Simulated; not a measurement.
# K2OsCl6, PBE: a self-consistent calculation at fixed positions

Program: an electronic-structure code (development build), plane waves with its own PAW datasets. The cell is a slab in vacuum. It was generated, and needn't be a real material.

## Input

Lengths are in Å, energies in eV and positions fractional. Keys for the starting density, mixing and convergence are left out.

```yaml
crystal:
  lattice:
    - [6.813842, 0.0, 0.0]
    - [3.072864, -6.04075, 0.0]
    - [0.0, 0.0, 17.115704]
  atoms:
    - { symbol: K, position: [0.52066, 0.448784, 0.259544] }
    - { symbol: K, position: [0.843924, 0.800064, 0.089745] }
    - { symbol: Os, position: [0.177078, 0.145027, 0.18149] }
    - { symbol: Cl, position: [0.342253, 0.333336, 0.084042] }
    - { symbol: Cl, position: [0.477548, 0.985037, 0.251722] }
    - { symbol: Cl, position: [0.97891, 0.972578, 0.268243] }
    - { symbol: Cl, position: [0.795508, 0.318526, 0.095524] }
    - { symbol: Cl, position: [0.015841, 0.481129, 0.271506] }
    - { symbol: Cl, position: [0.328719, 0.8394, 0.090912] }
kpoints:
  mp_grid: { grid: [3, 3, 1], shift: [0.0, 0.0, 0.0] }
magnetization:
  spin_polarized: false
scf:
  occupations: { method: fermi_dirac }
  lower_state_search: "off"
hamiltonian:
  pseudopotentials: { kind: paw }
  xc: pbe
basis:
  ecutwfc: 420
```

## Result

- Free energy: -20945.4740 eV per cell, -2327.2749 eV per atom (its zero depends on the PAW datasets)
- Energy extrapolated to zero smearing: -20945.3081 eV per cell
- Valence electrons: 76
- k-points at the start of the run: 5
- Spin: not polarised

Electrons near each atom are the smooth valence density's integral over a sphere (radii in Å: K 1.40, Os 1.40, Cl 1.28). The spheres may overlap, only waves up to 11 Å⁻¹ are summed, and the values aren't ionic charges.

| Atom | Electrons |
|---|---|
| K 1 | 7.79 |
| K 2 | 7.78 |
| Os 3 | 14.46 |
| Cl 4 | 6.11 |
| Cl 5 | 6.31 |
| Cl 6 | 6.12 |
| Cl 7 | 6.13 |
| Cl 8 | 6.14 |
| Cl 9 | 6.18 |

Long-wave Fourier components of the smooth valence density, as the integral over the cell of the density times exp(-iG·r), in electrons:

| h k l | d, Å | Re | Im |
|---|---|---|---|
| 0 0 1 | 17.116 | 29.0 | -59.2 |
| 0 0 2 | 8.558 | -24.9 | -31.8 |
| 1 0 0 | 6.073 | 4.48 | -10.3 |
| 0 1 0 | 6.041 | 7.11 | -10.8 |
| 1 1 0 | 5.793 | -4.44 | -8.39 |
| 1 0 1 | 5.724 | -8.25 | -7.88 |
| 1 0 -1 | 5.724 | 10.5 | 0.16 |
| 0 0 3 | 5.705 | -10.2 | 2.93 |
| 0 1 1 | 5.696 | -6.41 | -9.43 |
| 0 1 -1 | 5.696 | 14.0 | 3.15 |
| 1 1 1 | 5.487 | -10.9 | 0.33 |
| 1 1 -1 | 5.487 | 5.73 | -7.02 |
| 1 0 2 | 4.953 | -9.23 | 4.80 |
| 1 0 -2 | 4.953 | 4.48 | 9.38 |

This state isn't known to be the ground state.
